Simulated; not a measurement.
# Fe4Na4O8, PBE: a self-consistent calculation at fixed positions

Program: an electronic-structure code (development build), plane waves with its own PAW datasets. The cell matches entry 1008927 of the Crystallography Open Database, at 0.999 times its volume per atom.

## Input

Lengths are in Å, energies in eV and positions fractional. Keys for the starting density, mixing and convergence are left out.

```yaml
crystal:
  lattice:
    - [5.66908897, 0.0, 0.0]
    - [0.0, 7.1323376, 0.0]
    - [0.0, 0.0, 5.37424037]
  atoms:
    - { symbol: Fe, position: [0.062, 0.13, 0.0], spin: 4.0 }
    - { symbol: Fe, position: [0.938, 0.87, 0.5], spin: -4.0 }
    - { symbol: Fe, position: [0.438, 0.63, 0.5], spin: 4.0 }
    - { symbol: Fe, position: [0.562, 0.37, 0.0], spin: -4.0 }
    - { symbol: Na, position: [0.416, 0.151, 0.489] }
    - { symbol: Na, position: [0.584, 0.849, 0.989] }
    - { symbol: Na, position: [0.084, 0.651, 0.989] }
    - { symbol: Na, position: [0.916, 0.349, 0.489] }
    - { symbol: O, position: [0.043, 0.084, 0.339] }
    - { symbol: O, position: [0.957, 0.916, 0.839] }
    - { symbol: O, position: [0.457, 0.584, 0.839] }
    - { symbol: O, position: [0.543, 0.416, 0.339] }
    - { symbol: O, position: [0.38, 0.153, 0.927] }
    - { symbol: O, position: [0.62, 0.847, 0.427] }
    - { symbol: O, position: [0.12, 0.653, 0.427] }
    - { symbol: O, position: [0.88, 0.347, 0.927] }
kpoints:
  mp_grid: { grid: [3, 3, 4], shift: [0.5, 0.0, 0.0] }
magnetization:
  spin_polarized: true
scf:
  occupations: { method: fermi_dirac }
hamiltonian:
  pseudopotentials: { kind: paw }
  xc: pbe
basis:
  ecutwfc: 420
```

## Result

- Free energy: -28411.3787 eV per cell, -1775.7112 eV per atom (its zero depends on the PAW datasets)
- Energy extrapolated to zero smearing: -28411.3782 eV per cell
- Valence electrons: 148
- k-points at the start of the run: 14
- Spin: collinear
- Total spin moment of the cell: about 0.0 μB

Electrons near each atom are the smooth valence density's integral over a sphere (radii in Å: Fe 1.40, Na 1.40, O 0.95). The spheres may overlap, only waves up to 11 Å⁻¹ are summed, and the values aren't ionic charges. The spin moments are the program's own, from other spheres that don't overlap.

| Atom | Electrons | Spin moment, μB |
|---|---|---|
| Fe 1 | 16.44 | 3.22 |
| Fe 2 | 16.44 | -3.22 |
| Fe 3 | 16.44 | 3.22 |
| Fe 4 | 16.44 | -3.22 |
| Na 5 | 8.43 | 0.00 |
| Na 6 | 8.43 | 0.00 |
| Na 7 | 8.43 | 0.00 |
| Na 8 | 8.43 | 0.00 |
| O 9 | 5.72 | 0.00 |
| O 10 | 5.72 | 0.00 |
| O 11 | 5.72 | 0.00 |
| O 12 | 5.72 | 0.00 |
| O 13 | 5.67 | 0.02 |
| O 14 | 5.67 | -0.02 |
| O 15 | 5.67 | 0.02 |
| O 16 | 5.67 | -0.02 |

Long-wave Fourier components of the smooth valence density, as its integral over the cell times exp(-iG·r), in electrons:

| h k l | d, Å | Re | Im |
|---|---|---|---|
| 1 1 0 | 4.438 | 27.2 | 0.00 |
| 1 -1 0 | 4.438 | 27.2 | 0.00 |
| 0 1 1 | 4.292 | -3.08 | -23.9 |
| 0 1 -1 | 4.292 | 3.08 | -23.9 |
| 0 2 0 | 3.566 | -9.17 | 0.00 |
| 1 1 1 | 3.422 | -1.02 | -8.69 |
| 1 1 -1 | 3.422 | 1.02 | -8.69 |
| 1 -1 1 | 3.422 | -1.02 | -8.69 |
| 1 -1 -1 | 3.422 | 1.02 | -8.69 |
| 1 2 0 | 3.019 | -45.9 | 0.00 |
| 1 -2 0 | 3.019 | 45.9 | 0.00 |
| 2 0 0 | 2.834 | 59.9 | 0.00 |
| 0 0 2 | 2.687 | 70.1 | 32.0 |
| 2 1 0 | 2.634 | 5.83 | 0.00 |

This state isn't known to be the ground state.
